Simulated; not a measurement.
# Si2Cr2O8, r2SCAN: a self-consistent calculation at fixed positions

Program: an electronic-structure code (development build), plane waves with its own PAW datasets. The cell is a known structure type with other elements put in, at an estimated volume. It was generated, and needn't be a real material.

## Input

Lengths are in Å, energies in eV and positions fractional. Keys for the starting density, mixing and convergence are left out.

```yaml
crystal:
  lattice:
    - [-3.19210717, 3.19210717, 2.88848543]
    - [3.19210717, -3.19210717, 2.88848543]
    - [3.19210717, 3.19210717, -2.88848543]
  atoms:
    - { symbol: Si, position: [0.375, 0.625, 0.75] }
    - { symbol: Si, position: [0.625, 0.375, 0.25] }
    - { symbol: Cr, position: [0.875, 0.125, 0.75] }
    - { symbol: Cr, position: [0.125, 0.875, 0.25] }
    - { symbol: O, position: [0.2611, 0.1953, 0.0658] }
    - { symbol: O, position: [0.1953, 0.6295, 0.9342] }
    - { symbol: O, position: [0.6295, 0.1953, 0.4342] }
    - { symbol: O, position: [0.1953, 0.2611, 0.5658] }
    - { symbol: O, position: [0.7389, 0.8047, 0.9342] }
    - { symbol: O, position: [0.8047, 0.7389, 0.4342] }
    - { symbol: O, position: [0.3705, 0.8047, 0.5658] }
    - { symbol: O, position: [0.8047, 0.3705, 0.0658] }
kpoints:
  mp_grid: { grid: [4, 4, 4], shift: [0.5, 0.5, 0.5] }
magnetization:
  spin_polarized: false
scf:
  occupations: { method: fermi_dirac }
  lower_state_search: "off"
hamiltonian:
  pseudopotentials: { kind: paw }
  xc: r2scan
basis:
  ecutwfc: 500
```

## Result

- Free energy: -12594.4975 eV per cell, -1049.5415 eV per atom (its zero depends on the PAW datasets)
- Energy extrapolated to zero smearing: -12594.3112 eV per cell
- Valence electrons: 84
- k-points at the start of the run: 11
- Spin: not polarised

Electrons near each atom are the smooth valence density's integral over a sphere (radii in Å: Si 1.40, Cr 1.40, O 0.95). The spheres may overlap, only waves up to 11 Å⁻¹ are summed, and the values aren't ionic charges.

| Atom | Electrons |
|---|---|
| Si 1 | 8.40 |
| Si 2 | 8.40 |
| Cr 3 | 13.38 |
| Cr 4 | 13.38 |
| O 5 | 5.86 |
| O 6 | 5.86 |
| O 7 | 5.86 |
| O 8 | 5.86 |
| O 9 | 5.86 |
| O 10 | 5.86 |
| O 11 | 5.86 |
| O 12 | 5.86 |

Long-wave Fourier components of the smooth valence density, as its integral over the cell times exp(-iG·r), in electrons:

| h k l | d, Å | Re | Im |
|---|---|---|---|
| 0 1 0 | 4.284 | 11.9 | 0.00 |
| 0 1 -1 | 4.284 | -11.9 | 0.00 |
| 1 0 0 | 4.284 | 11.9 | 0.00 |
| 1 0 -1 | 4.284 | 11.9 | 0.00 |
| 1 -1 1 | 3.192 | -27.0 | 0.00 |
| 1 -1 -1 | 3.192 | 27.0 | 0.00 |
| 0 1 1 | 2.560 | 1.01 | 0.00 |
| 0 1 -2 | 2.560 | -1.01 | 0.00 |
| 1 0 1 | 2.560 | -1.01 | 0.00 |
| 1 0 -2 | 2.560 | -1.01 | 0.00 |
| 1 -2 0 | 2.560 | -1.01 | 0.00 |
| 1 -2 1 | 2.560 | -1.01 | 0.00 |
| 2 -1 0 | 2.560 | -1.01 | 0.00 |
| 2 -1 -1 | 2.560 | 1.01 | 0.00 |

This state isn't known to be the ground state.
